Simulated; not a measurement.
# Ru2B4, PBE: a self-consistent calculation at fixed positions

Program: an electronic-structure code (development build), plane waves with its own PAW datasets. The cell is a known structure type with other elements put in, then strained and with its atoms displaced. It was generated, and needn't be a real material.

## Input

Lengths are in Å, energies in eV and positions fractional. Keys for the starting density, mixing and convergence are left out.

```yaml
crystal:
  lattice:
    - [4.215583, -0.031102, 0.008482]
    - [-0.031102, 4.239082, 0.038268]
    - [0.005866, 0.026466, 2.91329]
  atoms:
    - { symbol: Ru, position: [0.001801, 0.998444, 0.005409] }
    - { symbol: Ru, position: [0.49642, 0.491552, 0.511792] }
    - { symbol: B, position: [0.310021, 0.300233, 0.001926] }
    - { symbol: B, position: [0.199032, 0.81243, 0.506005] }
    - { symbol: B, position: [0.700852, 0.688064, 0.988683] }
    - { symbol: B, position: [0.807345, 0.188956, 0.496341] }
kpoints:
  mp_grid: { grid: [4, 4, 6], shift: [0.0, 0.0, 0.5] }
magnetization:
  spin_polarized: false
scf:
  occupations: { method: fermi_dirac, width: 0.0173 }
  lower_state_search: "off"
hamiltonian:
  pseudopotentials: { kind: paw }
  xc: pbe
basis:
  ecutwfc: 420
```

## Result

- Free energy: -12367.4917 eV per cell, -2061.2486 eV per atom (its zero depends on the PAW datasets)
- Energy extrapolated to zero smearing: -12367.4902 eV per cell
- Valence electrons: 44
- k-points at the start of the run: 48
- Spin: not polarised

Electrons near each atom are the smooth valence density's integral over a sphere (radii in Å: Ru 1.40, B 1.15). The spheres may overlap, only waves up to 11 Å⁻¹ are summed, and the values aren't ionic charges.

| Atom | Electrons |
|---|---|
| Ru 1 | 17.19 |
| Ru 2 | 17.11 |
| B 3 | 4.02 |
| B 4 | 3.78 |
| B 5 | 3.82 |
| B 6 | 3.81 |

Long-wave Fourier components of the smooth valence density, as its integral over the cell times exp(-iG·r), in electrons:

| h k l | d, Å | Re | Im |
|---|---|---|---|
| 0 1 0 | 4.238 | 0.14 | -0.59 |
| 1 0 0 | 4.215 | -0.01 | -0.39 |
| 1 -1 0 | 3.011 | 20.2 | -0.67 |
| 1 1 0 | 2.967 | 19.8 | 0.66 |
| 0 0 1 | 2.913 | 0.04 | 0.50 |
| 0 1 1 | 2.421 | 14.1 | -0.43 |
| 1 0 1 | 2.401 | 14.1 | -0.79 |
| 1 0 -1 | 2.392 | 14.1 | 0.95 |
| 0 1 -1 | 2.381 | 14.0 | 1.31 |
| 0 2 0 | 2.119 | 10.7 | 0.75 |
| 2 0 0 | 2.108 | 10.6 | 0.24 |
| 1 -1 -1 | 2.104 | 2.08 | -0.34 |
| 1 1 1 | 2.095 | -2.07 | -0.21 |
| 1 -1 1 | 2.083 | 2.09 | 0.27 |

This state isn't known to be the ground state.
